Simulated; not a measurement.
# Zr4Rh4, PBEsol +U: a self-consistent calculation at fixed positions

Program: an electronic-structure code (development build), plane waves with its own PAW datasets. The cell matches entry 1523940 of the Crystallography Open Database, at 1.050 times its volume per atom.

## Input

Lengths are in Å, energies in eV and positions fractional. Keys for the starting density, mixing and convergence are left out.

```yaml
crystal:
  lattice:
    - [6.73864473, 0.0, 0.0]
    - [0.0, 4.48226595, 0.0]
    - [0.0, 0.0, 5.46816118]
  atoms:
    - { symbol: Zr, position: [0.18, 0.25, 0.12] }
    - { symbol: Zr, position: [0.32, 0.75, 0.62] }
    - { symbol: Zr, position: [0.68, 0.25, 0.38] }
    - { symbol: Zr, position: [0.82, 0.75, 0.88] }
    - { symbol: Rh, position: [0.032, 0.25, 0.61] }
    - { symbol: Rh, position: [0.468, 0.75, 0.11] }
    - { symbol: Rh, position: [0.532, 0.25, 0.89] }
    - { symbol: Rh, position: [0.968, 0.75, 0.39] }
kpoints:
  mp_grid: { grid: [3, 4, 4], shift: [0.0, 0.0, 0.0] }
magnetization:
  spin_polarized: true
scf:
  occupations: { method: fermi_dirac, width: 0.0369 }
hamiltonian:
  pseudopotentials: { kind: paw }
  xc: pbesol
  hubbard:
    projectors: all-electron-ortho-atomic
    sites: [{ species: Rh, l: d, u_eff: 3.95 }]
basis:
  ecutwfc: 420
```

## Result

- Free energy: -41863.0309 eV per cell, -5232.8789 eV per atom (its zero depends on the PAW datasets)
- Energy extrapolated to zero smearing: -41863.0147 eV per cell
- Valence electrons: 116
- k-points at the start of the run: 18
- Spin: collinear, with every site's spin moment under 0.01 μB

Electrons near each atom are the smooth valence density's integral over a sphere (radii in Å: Zr 1.40, Rh 1.40). The spheres may overlap, only waves up to 11 Å⁻¹ are summed, and the values aren't ionic charges.

| Atom | Electrons |
|---|---|
| Zr 1 | 9.82 |
| Zr 2 | 9.82 |
| Zr 3 | 9.82 |
| Zr 4 | 9.82 |
| Rh 5 | 16.47 |
| Rh 6 | 16.47 |
| Rh 7 | 16.47 |
| Rh 8 | 16.47 |

Long-wave Fourier components of the smooth valence density, as its integral over the cell times exp(-iG·r), in electrons:

| h k l | d, Å | Re | Im |
|---|---|---|---|
| 1 0 1 | 4.246 | -30.6 | 0.00 |
| 1 0 -1 | 4.246 | -30.6 | 0.00 |
| 0 1 1 | 3.466 | 12.1 | 0.00 |
| 0 1 -1 | 3.466 | -12.1 | 0.00 |
| 2 0 0 | 3.369 | 26.5 | 0.00 |
| 1 1 1 | 3.083 | -9.12 | 0.00 |
| 1 1 -1 | 3.083 | -9.12 | 0.00 |
| 1 -1 1 | 3.083 | 9.12 | 0.00 |
| 1 -1 -1 | 3.083 | 9.12 | 0.00 |
| 2 0 1 | 2.869 | -1.31 | 0.00 |
| 2 0 -1 | 2.869 | 1.31 | 0.00 |
| 0 0 2 | 2.734 | 8.62 | 0.00 |
| 2 1 0 | 2.693 | -30.8 | 0.00 |
| 2 -1 0 | 2.693 | 30.8 | 0.00 |

This state isn't known to be the ground state.
